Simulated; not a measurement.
# Cl6Cs2Ag2, r2SCAN: a self-consistent calculation at fixed positions

Program: an electronic-structure code (development build), plane waves with its own PAW datasets. The cell matches entry 1509779 of the Crystallography Open Database, at 1.038 times its volume per atom.

## Input

Lengths are in Å, energies in eV and positions fractional. Keys for the starting density, mixing and convergence are left out.

```yaml
crystal:
  lattice:
    - [0.0, 7.312397, 0.0]
    - [7.312397, 0.0, 0.0]
    - [3.656199, 3.656199, -5.479514]
  atoms:
    - { symbol: Cl, position: [0.2164, 0.2164, 0.0] }
    - { symbol: Cl, position: [0.2164, 0.7836, 0.0] }
    - { symbol: Cl, position: [0.7836, 0.7836, 0.0] }
    - { symbol: Cl, position: [0.7836, 0.2164, 0.0] }
    - { symbol: Cs, position: [0.75, 0.25, 0.5] }
    - { symbol: Cs, position: [0.25, 0.75, 0.5] }
    - { symbol: Ag, position: [0.5, 0.5, 0.0] }
    - { symbol: Ag, position: [0.0, 0.0, 0.0] }
    - { symbol: Cl, position: [0.2904, 0.2904, 0.4192] }
    - { symbol: Cl, position: [0.7096, 0.7096, 0.5808] }
kpoints:
  mp_grid: { grid: [3, 3, 4], shift: [0.0, 0.0, 0.0] }
magnetization:
  spin_polarized: false
scf:
  occupations: { method: gaussian, width: 0.054 }
  lower_state_search: "off"
hamiltonian:
  pseudopotentials: { kind: paw }
  xc: r2scan
basis:
  ecutwfc: 500
```

## Result

- Free energy: -33093.6705 eV per cell, -3309.3670 eV per atom (its zero depends on the PAW datasets)
- Energy extrapolated to zero smearing: -33093.6705 eV per cell
- Valence electrons: 98
- k-points at the start of the run: 14
- Spin: not polarised

Electrons near each atom are the smooth valence density's integral over a sphere (radii in Å: Cl 1.28, Cs 1.40, Ag 1.40). The spheres may overlap, only waves up to 11 Å⁻¹ are summed, and the values aren't ionic charges.

| Atom | Electrons |
|---|---|
| Cl 1 | 6.27 |
| Cl 2 | 6.27 |
| Cl 3 | 6.27 |
| Cl 4 | 6.27 |
| Cs 5 | 6.67 |
| Cs 6 | 6.67 |
| Ag 7 | 18.08 |
| Ag 8 | 18.47 |
| Cl 9 | 6.27 |
| Cl 10 | 6.27 |

Long-wave Fourier components of the smooth valence density, as its integral over the cell times exp(-iG·r), in electrons:

| h k l | d, Å | Re | Im |
|---|---|---|---|
| 0 1 0 | 6.083 | 1.90 | 0.00 |
| 0 1 1 | 6.083 | 1.90 | 0.00 |
| 1 0 0 | 6.083 | 1.90 | 0.00 |
| 1 0 1 | 6.083 | 1.90 | 0.00 |
| 0 0 1 | 5.479 | 33.4 | 0.00 |
| 1 1 1 | 5.171 | 32.8 | 0.00 |
| 1 -1 0 | 5.171 | 32.8 | 0.00 |
| 1 1 0 | 3.761 | 30.0 | 0.00 |
| 1 1 2 | 3.761 | 30.0 | 0.00 |
| 1 -1 1 | 3.761 | 30.0 | 0.00 |
| 1 -1 -1 | 3.761 | 30.0 | 0.00 |
| 0 2 1 | 3.656 | 29.3 | 0.00 |
| 2 0 1 | 3.656 | 29.3 | 0.00 |
| 0 1 2 | 3.268 | 8.68 | 0.00 |

This state isn't known to be the ground state.
